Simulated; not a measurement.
# S3CaB, r2SCAN: a self-consistent calculation at fixed positions

Program: an electronic-structure code (development build), plane waves with its own PAW datasets. The cell is a known structure type with other elements put in, then strained and with its atoms displaced. It was generated, and needn't be a real material.

## Input

Lengths are in Å, energies in eV and positions fractional. Keys for the starting density, mixing and convergence are left out.

```yaml
crystal:
  lattice:
    - [4.451468, 0.040371, 0.060603]
    - [0.040371, 4.484196, 0.028465]
    - [0.060603, 0.028465, 4.397948]
  atoms:
    - { symbol: S, position: [0.995278, 0.544334, 0.474708] }
    - { symbol: S, position: [0.503777, 0.031473, 0.51217] }
    - { symbol: S, position: [0.518768, 0.465928, 0.965413] }
    - { symbol: Ca, position: [0.959144, 0.047015, 0.969264] }
    - { symbol: B, position: [0.501482, 0.497996, 0.45312] }
kpoints:
  mp_grid: { grid: [4, 4, 4], shift: [0.0, 0.0, 0.0] }
magnetization:
  spin_polarized: false
scf:
  occupations: { method: fermi_dirac }
  lower_state_search: "off"
hamiltonian:
  pseudopotentials: { kind: paw }
  xc: r2scan
basis:
  ecutwfc: 500
```

## Result

- Free energy: -4696.9889 eV per cell, -939.3978 eV per atom (its zero depends on the PAW datasets)
- Energy extrapolated to zero smearing: -4696.9173 eV per cell
- Valence electrons: 31
- k-points at the start of the run: 36
- Spin: not polarised

Electrons near each atom are the smooth valence density's integral over a sphere (radii in Å: S 1.32, Ca 1.40, B 1.15). The spheres may overlap, only waves up to 11 Å⁻¹ are summed, and the values aren't ionic charges.

| Atom | Electrons |
|---|---|
| S 1 | 5.29 |
| S 2 | 5.32 |
| S 3 | 5.33 |
| Ca 4 | 8.36 |
| B 5 | 2.50 |

Long-wave Fourier components of the smooth valence density, as its integral over the cell times exp(-iG·r), in electrons:

| h k l | d, Å | Re | Im |
|---|---|---|---|
| 0 1 0 | 4.483 | 1.02 | -2.74 |
| 1 0 0 | 4.450 | 0.99 | 2.60 |
| 0 0 1 | 4.396 | 1.07 | 1.39 |
| 1 1 0 | 3.187 | 4.38 | 1.46 |
| 1 0 1 | 3.171 | 3.61 | 1.85 |
| 0 1 1 | 3.159 | 4.43 | -0.94 |
| 1 -1 0 | 3.131 | 3.28 | 0.73 |
| 0 1 -1 | 3.120 | 3.15 | -3.95 |
| 1 0 -1 | 3.086 | 4.23 | 1.40 |
| 1 1 1 | 2.616 | 9.77 | 0.30 |
| 1 -1 1 | 2.563 | 8.07 | 3.85 |
| 1 1 -1 | 2.546 | 9.24 | -2.09 |
| 1 -1 -1 | 2.538 | 8.82 | 1.78 |
| 0 2 0 | 2.242 | 7.47 | -2.90 |

This state isn't known to be the ground state.
